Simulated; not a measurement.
# Tm2O2Br2, r2SCAN: a self-consistent calculation at fixed positions

Program: an electronic-structure code (development build), plane waves with its own PAW datasets. The cell is a known structure type with other elements put in, at an estimated volume. It was generated, and needn't be a real material.

## Input

Lengths are in Å, energies in eV and positions fractional. Keys for the starting density, mixing and convergence are left out.

```yaml
crystal:
  lattice:
    - [3.92994, 0.0, 0.0]
    - [0.0, 3.92994, 0.0]
    - [0.0, 0.0, 7.215085]
  atoms:
    - { symbol: Tm, position: [0.25, 0.25, 0.15763] }
    - { symbol: Tm, position: [0.75, 0.75, 0.84237] }
    - { symbol: O, position: [0.75, 0.25, 0.0] }
    - { symbol: O, position: [0.25, 0.75, 0.0] }
    - { symbol: Br, position: [0.25, 0.25, 0.64087] }
    - { symbol: Br, position: [0.75, 0.75, 0.35913] }
kpoints:
  mp_grid: { grid: [5, 5, 3], shift: [0.0, 0.0, 0.0] }
magnetization:
  spin_polarized: false
scf:
  occupations: { method: fermi_dirac, width: 0.1014 }
  lower_state_search: "off"
hamiltonian:
  pseudopotentials: { kind: paw }
  xc: r2scan
basis:
  ecutwfc: 500
```

## Result

- Free energy: -32577.9150 eV per cell, -5429.6525 eV per atom (its zero depends on the PAW datasets)
- Energy extrapolated to zero smearing: -32577.5722 eV per cell
- Valence electrons: 72
- k-points at the start of the run: 12
- Spin: not polarised

Electrons near each atom are the smooth valence density's integral over a sphere (radii in Å: Tm 1.40, O 0.95, Br 1.40). The spheres may overlap, only waves up to 11 Å⁻¹ are summed, and the values aren't ionic charges.

| Atom | Electrons |
|---|---|
| Tm 1 | 20.80 |
| Tm 2 | 20.80 |
| O 3 | 5.72 |
| O 4 | 5.72 |
| Br 5 | 6.17 |
| Br 6 | 6.17 |

Long-wave Fourier components of the smooth valence density, as its integral over the cell times exp(-iG·r), in electrons:

| h k l | d, Å | Re | Im |
|---|---|---|---|
| 0 0 1 | 7.215 | 27.0 | 0.00 |
| 0 0 2 | 3.607 | -5.13 | 0.00 |
| 0 1 1 | 3.451 | -22.5 | 0.00 |
| 0 1 -1 | 3.451 | 22.5 | 0.00 |
| 1 0 1 | 3.451 | -22.5 | 0.00 |
| 1 0 -1 | 3.451 | 22.5 | 0.00 |
| 1 1 0 | 2.779 | -26.2 | 0.00 |
| 1 -1 0 | 2.779 | 26.2 | 0.00 |
| 0 1 2 | 2.658 | -31.1 | 0.00 |
| 0 1 -2 | 2.658 | 31.1 | 0.00 |
| 1 0 2 | 2.658 | -31.1 | 0.00 |
| 1 0 -2 | 2.658 | 31.1 | 0.00 |
| 1 1 1 | 2.593 | -4.87 | 0.00 |
| 1 1 -1 | 2.593 | -4.87 | 0.00 |

A later search on this cell and these settings reached a state 3.1 meV per atom lower, so the state above isn't the ground state.
